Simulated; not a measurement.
# CsHgCl3, HSE06 with spin-orbit coupling: a self-consistent calculation at fixed positions

Program: an electronic-structure code (development build), plane waves with its own PAW datasets. The cell is strained, with displaced atoms. It was generated, and needn't be a real material.

## Input

Lengths are in Å, energies in eV and positions fractional. Keys for the starting density, mixing and convergence are left out.

```yaml
crystal:
  lattice:
    - [5.498312, 0.018074, -0.032035]
    - [0.018074, 5.433808, -0.044312]
    - [-0.032035, -0.044312, 5.418823]
  atoms:
    - { symbol: Cs, position: [0.976513, 0.949887, 0.966253] }
    - { symbol: Hg, position: [0.463388, 0.477965, 0.498346] }
    - { symbol: Cl, position: [0.033591, 0.542638, 0.487519] }
    - { symbol: Cl, position: [0.495959, 0.93841, 0.459071] }
    - { symbol: Cl, position: [0.433962, 0.496396, 0.032734] }
kpoints:
  mp_grid: { grid: [2, 2, 2], shift: [0, 0, 0] }
magnetization:
  noncollinear: true
  spin_orbit: true
scf:
  occupations: { method: methfessel_paxton, width: 0.2393 }
hamiltonian:
  pseudopotentials: { kind: paw_fr }
  xc: hse06
basis:
  ecutwfc: 420
```

## Result

The hybrid ran on the mesh above. Its free energy and density were then corrected to a 4×4×4 mesh, by adding the change that a PBE run showed between the two meshes.

- Free energy: -22751.7269 eV per cell, -4550.3454 eV per atom (its zero depends on the PAW datasets)
- Valence electrons: 50
- k-points at the start of the run: 8
- Spin: spinor wavefunctions, with every site's spin moment under 0.01 μB

Electrons near each atom are the smooth valence density's integral over a sphere (radii in Å: Cs 1.40, Hg 1.40, Cl 1.28). The spheres may overlap, only waves up to 11 Å⁻¹ are summed, and the values aren't ionic charges.

| Atom | Electrons |
|---|---|
| Cs 1 | 6.69 |
| Hg 2 | 18.45 |
| Cl 3 | 6.26 |
| Cl 4 | 6.22 |
| Cl 5 | 6.22 |

Long-wave Fourier components of the smooth valence density, as its integral over the cell times exp(-iG·r), in electrons:

| h k l | d, Å | Re | Im |
|---|---|---|---|
| 1 0 0 | 5.498 | -15.8 | -6.68 |
| 0 1 0 | 5.433 | -16.8 | 3.17 |
| 0 0 1 | 5.418 | -16.5 | -2.00 |
| 1 0 -1 | 3.882 | 15.1 | 0.45 |
| 1 1 0 | 3.877 | 13.5 | 9.61 |
| 0 1 -1 | 3.868 | 14.2 | -0.94 |
| 1 -1 0 | 3.852 | 14.3 | 3.81 |
| 1 0 1 | 3.837 | 13.6 | 6.01 |
| 0 1 1 | 3.806 | 14.4 | 1.55 |
| 1 1 -1 | 3.183 | 1.14 | -2.87 |
| 1 -1 1 | 3.144 | 1.61 | -0.40 |
| 1 -1 -1 | 3.135 | 0.10 | -2.42 |
| 1 1 1 | 3.124 | 0.58 | -1.04 |
| 2 0 0 | 2.749 | 20.7 | 6.96 |

This state isn't known to be the ground state.
